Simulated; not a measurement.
# Bi2Te2Se, PBEsol: a self-consistent calculation at fixed positions

Program: an electronic-structure code (development build), plane waves with its own PAW datasets. The cell is a crystal's, with a point defect. It was generated, and needn't be a real material.

## Input

Lengths are in Å, energies in eV and positions fractional. Keys for the starting density, mixing and convergence are left out.

```yaml
crystal:
  lattice:
    - [4.46354, -0.059529, -0.066353]
    - [-2.283324, 3.914835, 0.163399]
    - [-2.40391, 1.675946, 10.151345]
  atoms:
    - { symbol: Bi, position: [0.115468, 0.894288, 0.330566] }
    - { symbol: Bi, position: [0.861261, 0.076091, 0.65545] }
    - { symbol: Te, position: [0.747548, 0.284602, 0.126598] }
    - { symbol: Te, position: [0.322751, 0.751213, 0.87384] }
    - { symbol: Se, position: [0.498017, 0.519385, 0.493369] }
kpoints:
  mp_grid: { grid: [5, 5, 2], shift: [0.5, 0.0, 0.5] }
magnetization:
  spin_polarized: false
scf:
  occupations: { method: fermi_dirac }
  lower_state_search: "off"
hamiltonian:
  pseudopotentials: { kind: paw }
  xc: pbesol
basis:
  ecutwfc: 420
```

## Result

- Free energy: -43711.4998 eV per cell, -8742.3000 eV per atom (its zero depends on the PAW datasets)
- Energy extrapolated to zero smearing: -43711.4820 eV per cell
- Valence electrons: 78
- k-points at the start of the run: 25
- Spin: not polarised

Electrons near each atom are the smooth valence density's integral over a sphere (radii in Å: Bi 1.40, Te 1.40, Se 1.40). The spheres may overlap, only waves up to 11 Å⁻¹ are summed, and the values aren't ionic charges.

| Atom | Electrons |
|---|---|
| Bi 1 | 12.63 |
| Bi 2 | 12.61 |
| Te 3 | 13.92 |
| Te 4 | 13.91 |
| Se 5 | 14.92 |

Long-wave Fourier components of the smooth valence density, as its integral over the cell times exp(-iG·r), in electrons:

| h k l | d, Å | Re | Im |
|---|---|---|---|
| 0 0 1 | 10.054 | -8.69 | -1.30 |
| 0 0 2 | 5.027 | 2.76 | 0.26 |
| 1 -1 -1 | 3.907 | -7.60 | -1.06 |
| 0 1 1 | 3.818 | -4.59 | 1.03 |
| 0 1 0 | 3.813 | 1.63 | 3.27 |
| 1 0 0 | 3.799 | -4.01 | 1.95 |
| 1 -1 0 | 3.731 | -4.69 | 3.79 |
| 1 0 -1 | 3.700 | -1.47 | 3.87 |
| 1 -1 -2 | 3.558 | 1.91 | 1.73 |
| 1 0 1 | 3.424 | 5.28 | -3.84 |
| 0 1 2 | 3.367 | -46.7 | 0.07 |
| 0 1 -1 | 3.357 | 8.70 | -4.13 |
| 0 0 3 | 3.351 | -9.24 | 0.92 |
| 1 0 -2 | 3.218 | -46.0 | 5.19 |

This state isn't known to be the ground state.
